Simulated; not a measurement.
# Cd2Se2, PBE0 with spin-orbit coupling: a self-consistent calculation at fixed positions

Program: an electronic-structure code (development build), plane waves with its own PAW datasets. The cell matches entry 9008863 of the Crystallography Open Database, at 1.033 times its volume per atom.

## Input

Lengths are in Å, energies in eV and positions fractional. Keys for the starting density, mixing and convergence are left out.

```yaml
crystal:
  lattice:
    - [4.346879, 0.0, 0.0]
    - [-2.173439, 3.764508, 0.0]
    - [0.0, 0.0, 7.096532]
  atoms:
    - { symbol: Cd, position: [0.33333, 0.66667, 0.0] }
    - { symbol: Cd, position: [0.66666, 0.33333, 0.5] }
    - { symbol: Se, position: [0.33333, 0.66667, 0.385] }
    - { symbol: Se, position: [0.66666, 0.33333, 0.885] }
kpoints:
  mp_grid: { grid: [3, 3, 2], shift: [0, 0, 0] }
magnetization:
  noncollinear: true
  spin_orbit: true
scf:
  occupations: { method: fermi_dirac }
hamiltonian:
  pseudopotentials: { kind: paw_fr }
  xc: pbe0
basis:
  ecutwfc: 420
```

## Result

The hybrid ran on the mesh above. Its free energy and density were then corrected to a 5×5×3 mesh, by adding the change that a PBE run showed between the two meshes.

- Free energy: -27455.4550 eV per cell, -6863.8637 eV per atom (its zero depends on the PAW datasets)
- Valence electrons: 72
- k-points at the start of the run: 6
- Spin: spinor wavefunctions, with every site's spin moment under 0.01 μB

Electrons near each atom are the smooth valence density's integral over a sphere (radii in Å: Cd 1.40, Se 1.40). The spheres may overlap, only waves up to 11 Å⁻¹ are summed, and the values aren't ionic charges.

| Atom | Electrons |
|---|---|
| Cd 1 | 18.70 |
| Cd 2 | 18.70 |
| Se 3 | 15.09 |
| Se 4 | 15.09 |

Long-wave Fourier components of the smooth valence density, as its integral over the cell times exp(-iG·r), in electrons:

| h k l | d, Å | Re | Im |
|---|---|---|---|
| 0 1 0 | 3.764 | -27.7 | 0.00 |
| 1 0 0 | 3.764 | -27.7 | 0.00 |
| 1 -1 0 | 3.764 | -27.7 | 0.00 |
| 0 0 2 | 3.548 | 32.7 | 23.9 |
| 0 1 1 | 3.326 | 13.3 | 9.69 |
| 0 1 -1 | 3.326 | -13.3 | 9.69 |
| 1 -1 1 | 3.326 | 13.3 | 9.69 |
| 1 -1 -1 | 3.326 | -13.3 | 9.69 |
| 1 0 1 | 3.326 | -13.3 | -9.69 |
| 1 0 -1 | 3.326 | 13.3 | -9.69 |
| 0 1 2 | 2.582 | -13.3 | -9.67 |
| 0 1 -2 | 2.582 | -13.3 | 9.67 |
| 1 0 2 | 2.582 | -13.3 | -9.67 |
| 1 0 -2 | 2.582 | -13.3 | 9.67 |

This state isn't known to be the ground state.
